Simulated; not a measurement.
# Mn2Al2S10, r2SCAN: a self-consistent calculation at fixed positions

Program: an electronic-structure code (development build), plane waves with its own PAW datasets. The cell is a known structure type with other elements put in, at an estimated volume. It was generated, and needn't be a real material.

## Input

Lengths are in Å, energies in eV and positions fractional. Keys for the starting density, mixing and convergence are left out.

```yaml
crystal:
  lattice:
    - [4.175956, 0.0, 0.0]
    - [2.087978, -5.741255, 0.0]
    - [0.0, 0.0, -11.113121]
  atoms:
    - { symbol: Mn, position: [0.5, 0.0, 0.0] }
    - { symbol: Mn, position: [0.5, 0.0, 0.5] }
    - { symbol: Al, position: [0.2059, 0.5882, 0.75] }
    - { symbol: Al, position: [0.7941, 0.4118, 0.25] }
    - { symbol: S, position: [0.3296, 0.3408, 0.8824] }
    - { symbol: S, position: [0.6704, 0.6592, 0.3824] }
    - { symbol: S, position: [0.6704, 0.6592, 0.1176] }
    - { symbol: S, position: [0.3296, 0.3408, 0.6176] }
    - { symbol: S, position: [0.0731, 0.8538, 0.8844] }
    - { symbol: S, position: [0.9269, 0.1462, 0.3844] }
    - { symbol: S, position: [0.9269, 0.1462, 0.1156] }
    - { symbol: S, position: [0.0731, 0.8538, 0.6156] }
    - { symbol: S, position: [0.6923, 0.6154, 0.75] }
    - { symbol: S, position: [0.3077, 0.3846, 0.25] }
kpoints:
  mp_grid: { grid: [5, 3, 2], shift: [0.0, 0.0, 0.5] }
magnetization:
  spin_polarized: false
scf:
  occupations: { method: fermi_dirac }
  lower_state_search: "off"
hamiltonian:
  pseudopotentials: { kind: paw }
  xc: r2scan
basis:
  ecutwfc: 500
```

## Result

- Free energy: -17939.5469 eV per cell, -1281.3962 eV per atom (its zero depends on the PAW datasets)
- Energy extrapolated to zero smearing: -17939.2951 eV per cell
- Valence electrons: 96
- k-points at the start of the run: 8
- Spin: not polarised

Electrons near each atom are the smooth valence density's integral over a sphere (radii in Å: Mn 1.40, Al 1.40, S 1.32). The spheres may overlap, only waves up to 11 Å⁻¹ are summed, and the values aren't ionic charges.

| Atom | Electrons |
|---|---|
| Mn 1 | 14.23 |
| Mn 2 | 14.23 |
| Al 3 | 4.21 |
| Al 4 | 4.21 |
| S 5 | 5.29 |
| S 6 | 5.29 |
| S 7 | 5.29 |
| S 8 | 5.29 |
| S 9 | 5.28 |
| S 10 | 5.28 |
| S 11 | 5.28 |
| S 12 | 5.28 |
| S 13 | 5.47 |
| S 14 | 5.47 |

Long-wave Fourier components of the smooth valence density, as its integral over the cell times exp(-iG·r), in electrons:

| h k l | d, Å | Re | Im |
|---|---|---|---|
| 0 1 0 | 5.741 | 17.4 | 0.00 |
| 0 0 2 | 5.557 | 17.2 | 0.00 |
| 0 1 1 | 5.101 | -6.99 | 0.00 |
| 0 1 -1 | 5.101 | 6.99 | 0.00 |
| 0 1 2 | 3.993 | 31.6 | 0.00 |
| 0 1 -2 | 3.993 | 31.6 | 0.00 |
| 1 0 0 | 3.925 | -19.4 | 0.00 |
| 1 1 0 | 3.925 | -19.4 | 0.00 |
| 1 0 1 | 3.700 | 7.66 | 0.00 |
| 1 0 -1 | 3.700 | -7.66 | 0.00 |
| 1 1 1 | 3.700 | -7.67 | 0.00 |
| 1 1 -1 | 3.700 | 7.67 | 0.00 |
| 1 0 2 | 3.206 | -19.1 | 0.00 |
| 1 0 -2 | 3.206 | -19.1 | 0.00 |

This state isn't known to be the ground state.
